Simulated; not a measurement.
# RhLa2In8, r2SCAN +U: a self-consistent calculation at fixed positions

Program: an electronic-structure code (development build), plane waves with its own PAW datasets. The cell is a slab in vacuum. It was generated, and needn't be a real material.

## Input

Lengths are in Å, energies in eV and positions fractional. Keys for the starting density, mixing and convergence are left out.

```yaml
crystal:
  lattice:
    - [4.958961, 0.0, 0.0]
    - [-0.077823, -4.700572, 0.0]
    - [0.0, 0.0, 23.012944]
  atoms:
    - { symbol: Rh, position: [0.002035, 0.985406, 0.315101] }
    - { symbol: La, position: [0.041052, 0.059784, 0.488129] }
    - { symbol: La, position: [0.065173, 0.943217, 0.172993] }
    - { symbol: In, position: [0.997376, 0.512032, 0.06434] }
    - { symbol: In, position: [0.491634, 0.99285, 0.043916] }
    - { symbol: In, position: [0.564696, 0.97646, 0.386704] }
    - { symbol: In, position: [0.011548, 0.558172, 0.400357] }
    - { symbol: In, position: [0.555423, 0.091635, 0.253854] }
    - { symbol: In, position: [0.027782, 0.499033, 0.261489] }
    - { symbol: In, position: [0.526766, 0.558753, 0.48754] }
    - { symbol: In, position: [0.471235, 0.524704, 0.162305] }
kpoints:
  mp_grid: { grid: [4, 4, 1], shift: [0.0, 0.0, 0.0] }
magnetization:
  spin_polarized: true
scf:
  occupations: { method: fermi_dirac }
hamiltonian:
  pseudopotentials: { kind: paw }
  xc: r2scan
  hubbard:
    projectors: all-electron-ortho-atomic
    sites: [{ species: Rh, l: d, u_eff: 1.26 }]
basis:
  ecutwfc: 500
```

## Result

- Free energy: -63840.0839 eV per cell, -5803.6440 eV per atom (its zero depends on the PAW datasets)
- Energy extrapolated to zero smearing: -63839.9710 eV per cell
- Valence electrons: 143
- k-points at the start of the run: 10
- Spin: collinear, with every site's spin moment under 0.01 μB

Electrons near each atom are the smooth valence density's integral over a sphere (radii in Å: Rh 1.40, La 1.40, In 1.40). The spheres may overlap, only waves up to 11 Å⁻¹ are summed, and the values aren't ionic charges.

| Atom | Electrons |
|---|---|
| Rh 1 | 16.29 |
| La 2 | 8.19 |
| La 3 | 8.33 |
| In 4 | 11.33 |
| In 5 | 11.27 |
| In 6 | 11.42 |
| In 7 | 11.51 |
| In 8 | 11.52 |
| In 9 | 11.61 |
| In 10 | 11.47 |
| In 11 | 11.54 |

Eigenvalues of the Hubbard occupation matrices (spin up; spin down):

- Rh 1 4d: 0.81 0.82 0.84 0.90 0.91; 0.81 0.82 0.84 0.90 0.91

Long-wave Fourier components of the smooth valence density, as its integral over the cell times exp(-iG·r), in electrons:

| h k l | d, Å | Re | Im |
|---|---|---|---|
| 0 0 1 | 23.013 | -15.7 | -87.9 |
| 0 0 2 | 11.507 | -0.19 | 7.09 |
| 0 0 3 | 7.671 | -1.05 | -17.0 |
| 0 0 4 | 5.753 | 14.4 | -7.81 |
| 1 0 0 | 4.958 | 8.71 | -0.34 |
| 1 0 1 | 4.847 | -6.98 | -16.5 |
| 1 0 -1 | 4.847 | -6.06 | 6.66 |
| 0 1 0 | 4.701 | 6.18 | 7.26 |
| 0 1 1 | 4.606 | -0.82 | -10.5 |
| 0 1 -1 | 4.606 | -6.20 | 5.44 |
| 0 0 5 | 4.603 | -7.74 | -20.0 |
| 1 0 2 | 4.553 | -19.2 | 13.6 |
| 1 0 -2 | 4.553 | -5.23 | -12.0 |
| 0 1 2 | 4.351 | -11.5 | 20.8 |

This state isn't known to be the ground state.
